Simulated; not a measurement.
# NbF6Li2, PBE: a self-consistent calculation at fixed positions

Program: an electronic-structure code (development build), plane waves with its own PAW datasets. The cell is strained, with displaced atoms. It was generated, and needn't be a real material.

## Input

Lengths are in Å, energies in eV and positions fractional. Keys for the starting density, mixing and convergence are left out.

```yaml
crystal:
  lattice:
    - [2.460583, 4.309944, 0.030705]
    - [-2.513795, 4.340665, 0.028291]
    - [0.002246, 0.031686, 4.637262]
  atoms:
    - { symbol: Nb, position: [0.954381, 0.036239, 0.9595] }
    - { symbol: F, position: [0.360642, 0.645144, 0.313491] }
    - { symbol: F, position: [0.016657, 0.317497, 0.348314] }
    - { symbol: F, position: [0.630079, 0.985049, 0.271909] }
    - { symbol: F, position: [0.942729, 0.724349, 0.696805] }
    - { symbol: F, position: [0.721685, 0.309808, 0.685739] }
    - { symbol: F, position: [0.405913, 0.980253, 0.701117] }
    - { symbol: Li, position: [0.336391, 0.312312, 0.535955] }
    - { symbol: Li, position: [0.658452, 0.646635, 0.480405] }
kpoints:
  mp_grid: { grid: [4, 4, 4], shift: [0.0, 0.5, 0.5] }
magnetization:
  spin_polarized: false
scf:
  occupations: { method: fermi_dirac }
  lower_state_search: "off"
hamiltonian:
  pseudopotentials: { kind: paw }
  xc: pbe
basis:
  ecutwfc: 420
```

## Result

- Free energy: -9817.2008 eV per cell, -1090.8001 eV per atom (its zero depends on the PAW datasets)
- Energy extrapolated to zero smearing: -9817.0996 eV per cell
- Valence electrons: 61
- k-points at the start of the run: 32
- Spin: not polarised

Electrons near each atom are the smooth valence density's integral over a sphere (radii in Å: Nb 1.40, F 0.96, Li 1.40). The spheres may overlap, only waves up to 11 Å⁻¹ are summed, and the values aren't ionic charges.

| Atom | Electrons |
|---|---|
| Nb 1 | 11.24 |
| F 2 | 6.71 |
| F 3 | 6.71 |
| F 4 | 6.67 |
| F 5 | 6.71 |
| F 6 | 6.81 |
| F 7 | 6.72 |
| Li 8 | 4.58 |
| Li 9 | 5.63 |

Long-wave Fourier components of the smooth valence density, as its integral over the cell times exp(-iG·r), in electrons:

| h k l | d, Å | Re | Im |
|---|---|---|---|
| 0 0 1 | 4.637 | -9.22 | 2.86 |
| 0 1 0 | 4.335 | 9.21 | -1.19 |
| 1 1 0 | 4.325 | 3.29 | -1.24 |
| 1 0 0 | 4.289 | 3.46 | 6.27 |
| 1 1 1 | 3.184 | 7.34 | 4.29 |
| 0 1 1 | 3.176 | 10.0 | 3.82 |
| 1 0 1 | 3.161 | 2.92 | 5.39 |
| 0 1 -1 | 3.157 | 9.49 | -4.10 |
| 1 1 -1 | 3.141 | 9.65 | 1.87 |
| 1 0 -1 | 3.137 | 11.3 | -2.19 |
| 1 2 0 | 2.508 | -10.8 | 0.11 |
| 1 -1 0 | 2.487 | -5.06 | 6.04 |
| 2 1 0 | 2.481 | -0.08 | 2.64 |
| 0 0 2 | 2.318 | -12.5 | 2.25 |

This state isn't known to be the ground state.
